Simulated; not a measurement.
# ZrAu2, a composed functional: a self-consistent calculation at fixed positions

Program: an electronic-structure code (development build), plane waves with its own PAW datasets. The cell is a crystal's, with a point defect. It was generated, and needn't be a real material.

## Input

Lengths are in Å, energies in eV and positions fractional. Keys for the starting density, mixing and convergence are left out.

```yaml
crystal:
  lattice:
    - [-0.016186, 3.493453, 3.560038]
    - [3.436821, 0.174214, 3.369639]
    - [3.518429, 3.384661, 0.092606]
  atoms:
    - { symbol: Zr, position: [0.507565, 0.507208, 0.488872] }
    - { symbol: Au, position: [0.221132, 0.274479, 0.259827] }
    - { symbol: Au, position: [0.762127, 0.739589, 0.746791] }
kpoints:
  mp_grid: { grid: [5, 5, 5], shift: [0.5, 0.0, 0.0] }
magnetization:
  spin_polarized: false
scf:
  occupations: { method: fermi_dirac }
  lower_state_search: "off"
hamiltonian:
  pseudopotentials: { kind: paw }
  xc: { exchange: { rpw86: 0.88, rpbe: 0.12 }, correlation: lyp }
basis:
  ecutwfc: 420
```

## Result

- Free energy: -30632.5663 eV per cell, -10210.8554 eV per atom (its zero depends on the PAW datasets)
- Energy extrapolated to zero smearing: -30632.5205 eV per cell
- Valence electrons: 50
- k-points at the start of the run: 63
- Spin: not polarised

Electrons near each atom are the smooth valence density's integral over a sphere (radii in Å: Zr 1.40, Au 1.40). The spheres may overlap, only waves up to 11 Å⁻¹ are summed, and the values aren't ionic charges.

| Atom | Electrons |
|---|---|
| Zr 1 | 9.80 |
| Au 2 | 17.80 |
| Au 3 | 17.80 |

Long-wave Fourier components of the smooth valence density, as its integral over the cell times exp(-iG·r), in electrons:

| h k l | d, Å | Re | Im |
|---|---|---|---|
| 1 0 0 | 4.067 | -4.00 | 0.56 |
| 1 1 1 | 4.044 | -7.05 | 0.17 |
| 0 0 1 | 3.892 | -8.57 | -0.50 |
| 0 1 0 | 3.771 | -10.2 | 0.46 |
| 0 1 1 | 3.484 | -19.1 | 1.88 |
| 1 1 0 | 3.408 | -19.3 | -0.86 |
| 1 0 1 | 3.343 | -18.9 | -0.67 |
| 2 1 1 | 2.493 | 23.8 | 0.45 |
| 1 0 -1 | 2.473 | 23.3 | 0.85 |
| 1 1 2 | 2.438 | 23.2 | -0.41 |
| 1 2 1 | 2.401 | 22.6 | -1.33 |
| 1 -1 0 | 2.387 | 22.0 | 1.71 |
| 0 1 -1 | 2.292 | 21.4 | -0.88 |
| 2 1 0 | 2.119 | -5.73 | 0.36 |

This state isn't known to be the ground state.
